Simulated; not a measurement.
# Zr12Re24, r2SCAN: a self-consistent calculation at fixed positions

Program: an electronic-structure code (development build), plane waves with its own PAW datasets. The cell is a slab in vacuum. It was generated, and needn't be a real material.

## Input

Lengths are in Å, energies in eV and positions fractional. Keys for the starting density, mixing and convergence are left out.

```yaml
crystal:
  lattice:
    - [9.944653, 0.0, 0.0]
    - [-1.51471, 5.135801, 0.0]
    - [0.0, 0.0, 22.793951]
  atoms:
    - { symbol: Zr, position: [0.073883, 0.301948, 0.012986] }
    - { symbol: Zr, position: [0.299856, 0.932981, 0.191461] }
    - { symbol: Zr, position: [0.517432, 0.594978, 0.367005] }
    - { symbol: Zr, position: [0.622961, 0.605381, 0.042543] }
    - { symbol: Zr, position: [0.82831, 0.208315, 0.224047] }
    - { symbol: Zr, position: [0.045147, 0.853651, 0.393792] }
    - { symbol: Zr, position: [0.591802, 0.079763, 0.12301] }
    - { symbol: Zr, position: [0.825149, 0.727761, 0.303324] }
    - { symbol: Zr, position: [0.03599, 0.364335, 0.472858] }
    - { symbol: Zr, position: [0.136336, 0.346877, 0.150317] }
    - { symbol: Zr, position: [0.354665, 0.008264, 0.32516] }
    - { symbol: Zr, position: [0.567833, 0.645331, 0.510428] }
    - { symbol: Re, position: [0.443472, 0.512174, 0.154095] }
    - { symbol: Re, position: [0.664064, 0.146881, 0.332287] }
    - { symbol: Re, position: [0.891234, 0.803679, 0.509325] }
    - { symbol: Re, position: [0.866113, 0.965455, 0.099657] }
    - { symbol: Re, position: [0.093775, 0.613142, 0.27391] }
    - { symbol: Re, position: [0.313496, 0.266, 0.450134] }
    - { symbol: Re, position: [0.329688, 0.196181, 0.069153] }
    - { symbol: Re, position: [0.549194, 0.833957, 0.244269] }
    - { symbol: Re, position: [0.781656, 0.478515, 0.424599] }
    - { symbol: Re, position: [0.756489, 0.152997, 0.005391] }
    - { symbol: Re, position: [0.97589, 0.785164, 0.186696] }
    - { symbol: Re, position: [0.201781, 0.43374, 0.365139] }
    - { symbol: Re, position: [0.337043, 0.702449, 0.067245] }
    - { symbol: Re, position: [0.552231, 0.326457, 0.244535] }
    - { symbol: Re, position: [0.772521, 0.976388, 0.420236] }
    - { symbol: Re, position: [0.871131, 0.476799, 0.094766] }
    - { symbol: Re, position: [0.085154, 0.091504, 0.271265] }
    - { symbol: Re, position: [0.30734, 0.749494, 0.451434] }
    - { symbol: Re, position: [0.097361, 0.842537, 0.083066] }
    - { symbol: Re, position: [0.322536, 0.495172, 0.260009] }
    - { symbol: Re, position: [0.54606, 0.129273, 0.433853] }
    - { symbol: Re, position: [0.716736, 0.665403, 0.171731] }
    - { symbol: Re, position: [0.934907, 0.304419, 0.345967] }
    - { symbol: Re, position: [0.156742, 0.950393, 0.526926] }
kpoints:
  mp_grid: { grid: [2, 4, 1], shift: [0.5, 0.0, 0.0] }
magnetization:
  spin_polarized: false
scf:
  occupations: { method: gaussian, width: 0.1096 }
  lower_state_search: "off"
hamiltonian:
  pseudopotentials: { kind: paw }
  xc: r2scan
basis:
  ecutwfc: 500
```

## Result

- Free energy: -311470.9144 eV per cell, -8651.9698 eV per atom (its zero depends on the PAW datasets)
- Energy extrapolated to zero smearing: -311470.8146 eV per cell
- Valence electrons: 504
- k-points at the start of the run: 4
- Spin: not polarised

Electrons near each atom are the smooth valence density's integral over a sphere (radii in Å: Zr 1.40, Re 1.40). The spheres may overlap, only waves up to 11 Å⁻¹ are summed, and the values aren't ionic charges.

| Atom | Electrons |
|---|---|
| Zr 1 | 9.84 |
| Zr 2 | 10.06 |
| Zr 3 | 10.00 |
| Zr 4 | 9.90 |
| Zr 5 | 10.04 |
| Zr 6 | 10.04 |
| Zr 7 | 9.97 |
| Zr 8 | 10.09 |
| Zr 9 | 9.95 |
| Zr 10 | 10.00 |
| Zr 11 | 10.04 |
| Zr 12 | 9.78 |
| Re 13 | 13.94 |
| Re 14 | 14.00 |
| Re 15 | 13.58 |
| Re 16 | 13.98 |
| Re 17 | 14.04 |
| Re 18 | 13.82 |
| Re 19 | 13.70 |
| Re 20 | 14.01 |
| Re 21 | 13.87 |
| Re 22 | 13.43 |
| Re 23 | 14.05 |
| Re 24 | 13.97 |
| Re 25 | 13.64 |
| Re 26 | 13.92 |
| Re 27 | 13.91 |
| Re 28 | 13.82 |
| Re 29 | 13.91 |
| Re 30 | 13.74 |
| Re 31 | 13.84 |
| Re 32 | 14.02 |
| Re 33 | 13.80 |
| Re 34 | 14.03 |
| Re 35 | 14.03 |
| Re 36 | 13.53 |

Long-wave Fourier components of the smooth valence density, as its integral over the cell times exp(-iG·r), in electrons:

| h k l | d, Å | Re | Im |
|---|---|---|---|
| 0 0 1 | 22.794 | -32.2 | -295 |
| 0 0 2 | 11.397 | 25.7 | -5.39 |
| 1 0 0 | 9.539 | 15.6 | 2.45 |
| 1 0 1 | 8.799 | -0.45 | 8.82 |
| 1 0 -1 | 8.799 | -3.19 | 8.36 |
| 0 0 3 | 7.598 | -26.4 | -81.2 |
| 1 0 2 | 7.315 | 8.84 | -1.63 |
| 1 0 -2 | 7.315 | 17.6 | 5.16 |
| 1 0 3 | 5.943 | 10.4 | 5.39 |
| 1 0 -3 | 5.943 | -1.24 | 6.86 |
| 0 0 4 | 5.699 | 22.6 | -11.3 |
| 1 -1 0 | 5.174 | 13.9 | 5.64 |
| 0 1 0 | 5.136 | 0.28 | 7.00 |
| 1 -1 1 | 5.046 | 6.34 | 8.94 |

This state isn't known to be the ground state.
